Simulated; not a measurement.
# H8F2N2, PBE: a self-consistent calculation at fixed positions

Program: an electronic-structure code (development build), plane waves with its own PAW datasets. The cell is strained, with displaced atoms. It was generated, and needn't be a real material.

## Input

Lengths are in Å, energies in eV and positions fractional. Keys for the starting density, mixing and convergence are left out.

```yaml
crystal:
  lattice:
    - [2.101057, 3.759617, -0.079572]
    - [-2.194757, 3.813715, -0.191314]
    - [0.18033, -0.252392, 7.220668]
  atoms:
    - { symbol: H, position: [0.458795, 0.080848, 0.439527] }
    - { symbol: H, position: [0.907545, 0.541006, 0.921643] }
    - { symbol: H, position: [0.434901, 0.458043, 0.434149] }
    - { symbol: H, position: [0.544761, 0.929436, 0.927094] }
    - { symbol: H, position: [0.091722, 0.442587, 0.427049] }
    - { symbol: H, position: [0.53637, 0.541736, 0.928513] }
    - { symbol: H, position: [0.323752, 0.325566, 0.214463] }
    - { symbol: H, position: [0.68245, 0.654248, 0.717128] }
    - { symbol: F, position: [0.320762, 0.335287, 0.004967] }
    - { symbol: F, position: [0.669265, 0.676926, 0.510304] }
    - { symbol: "N", position: [0.294243, 0.353569, 0.377912] }
    - { symbol: "N", position: [0.687841, 0.67046, 0.882736] }
kpoints:
  mp_grid: { grid: [5, 5, 3], shift: [0.0, 0.0, 0.0] }
magnetization:
  spin_polarized: false
scf:
  occupations: { method: fermi_dirac }
  lower_state_search: "off"
hamiltonian:
  pseudopotentials: { kind: paw }
  xc: pbe
basis:
  ecutwfc: 420
```

## Result

- Free energy: -2514.0708 eV per cell, -209.5059 eV per atom (its zero depends on the PAW datasets)
- Energy extrapolated to zero smearing: -2514.0708 eV per cell
- Valence electrons: 32
- k-points at the start of the run: 38
- Spin: not polarised

Electrons near each atom are the smooth valence density's integral over a sphere (radii in Å: H 0.66, F 0.96, N 1.02). The spheres may overlap, only waves up to 11 Å⁻¹ are summed, and the values aren't ionic charges.

| Atom | Electrons |
|---|---|
| H 1 | 0.74 |
| H 2 | 1.31 |
| H 3 | 1.01 |
| H 4 | 0.98 |
| H 5 | 1.41 |
| H 6 | 0.76 |
| H 7 | 0.71 |
| H 8 | 0.71 |
| F 9 | 6.72 |
| F 10 | 6.71 |
| N 11 | 5.71 |
| N 12 | 5.67 |

Long-wave Fourier components of the smooth valence density, as its integral over the cell times exp(-iG·r), in electrons:

| h k l | d, Å | Re | Im |
|---|---|---|---|
| 0 0 1 | 7.200 | 0.07 | 0.23 |
| 1 1 0 | 3.779 | -14.0 | 0.18 |
| 0 1 0 | 3.768 | -12.2 | 0.45 |
| 1 0 0 | 3.696 | -10.1 | -0.40 |
| 0 0 2 | 3.600 | 13.8 | 9.11 |
| 0 1 -1 | 3.451 | 6.35 | -4.99 |
| 1 1 -1 | 3.446 | -6.12 | 4.52 |
| 1 0 1 | 3.300 | -6.96 | -4.50 |
| 1 0 -1 | 3.277 | 6.91 | -3.72 |
| 1 1 1 | 3.254 | 5.90 | 4.23 |
| 0 1 1 | 3.236 | -6.25 | -4.44 |
| 0 1 -2 | 2.711 | -5.40 | 4.01 |
| 1 1 -2 | 2.702 | -5.87 | 4.14 |
| 1 0 2 | 2.590 | -4.62 | -2.26 |

This state isn't known to be the ground state.
